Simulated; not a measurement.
# LiPt7, a composed functional: a self-consistent calculation at fixed positions

Program: an electronic-structure code (development build), plane waves with its own PAW datasets. The cell is disordered. It was generated, and needn't be a real material.

## Input

Lengths are in Å, energies in eV and positions fractional. Keys for the starting density, mixing and convergence are left out.

```yaml
crystal:
  lattice:
    - [4.936948, 0.306129, 0.406938]
    - [-0.758661, 4.7977, 0.664719]
    - [-0.224818, 0.048498, 5.419842]
  atoms:
    - { symbol: Li, position: [0.944508, 0.182062, 0.521936] }
    - { symbol: Pt, position: [0.253727, 0.062715, 0.879405] }
    - { symbol: Pt, position: [0.868212, 0.852326, 0.201089] }
    - { symbol: Pt, position: [0.451603, 0.228023, 0.432352] }
    - { symbol: Pt, position: [0.48789, 0.712779, 0.546908] }
    - { symbol: Pt, position: [0.796774, 0.36712, 0.06284] }
    - { symbol: Pt, position: [0.298395, 0.552865, 0.058629] }
    - { symbol: Pt, position: [0.979437, 0.664524, 0.651901] }
kpoints:
  mp_grid: { grid: [4, 4, 4], shift: [0.5, 0.5, 0.5] }
magnetization:
  spin_polarized: false
scf:
  occupations: { method: fermi_dirac, width: 0.1128 }
  lower_state_search: "off"
hamiltonian:
  pseudopotentials: { kind: paw }
  xc: { exchange: { pbe: 0.57, slater: 0.43 }, correlation: vwn5 }
basis:
  ecutwfc: 420
```

## Result

- Free energy: -87397.9859 eV per cell, -10924.7482 eV per atom (its zero depends on the PAW datasets)
- Energy extrapolated to zero smearing: -87397.8069 eV per cell
- Valence electrons: 129
- k-points at the start of the run: 32
- Spin: not polarised

Electrons near each atom are the smooth valence density's integral over a sphere (radii in Å: Li 1.40, Pt 1.40). The spheres may overlap, only waves up to 11 Å⁻¹ are summed, and the values aren't ionic charges.

| Atom | Electrons |
|---|---|
| Li 1 | 3.30 |
| Pt 2 | 17.05 |
| Pt 3 | 17.13 |
| Pt 4 | 17.23 |
| Pt 5 | 17.19 |
| Pt 6 | 17.17 |
| Pt 7 | 17.10 |
| Pt 8 | 17.18 |

Long-wave Fourier components of the smooth valence density, as its integral over the cell times exp(-iG·r), in electrons:

| h k l | d, Å | Re | Im |
|---|---|---|---|
| 0 0 1 | 5.355 | 4.16 | -4.45 |
| 1 0 0 | 4.939 | -2.39 | -6.64 |
| 0 1 0 | 4.827 | -9.20 | 10.1 |
| 0 1 1 | 3.898 | -11.0 | -8.72 |
| 1 0 1 | 3.733 | 31.6 | -0.32 |
| 1 -1 0 | 3.618 | 4.61 | -15.2 |
| 1 0 -1 | 3.536 | 0.86 | -6.99 |
| 0 1 -1 | 3.338 | 2.23 | -10.9 |
| 1 1 0 | 3.307 | -1.24 | 7.44 |
| 1 -1 -1 | 3.110 | -12.9 | 9.27 |
| 1 1 1 | 3.012 | 27.8 | -15.1 |
| 1 -1 1 | 2.898 | 4.12 | -5.60 |
| 0 0 2 | 2.677 | 19.4 | -16.9 |
| 1 1 -1 | 2.650 | -5.19 | 0.81 |

This state isn't known to be the ground state.
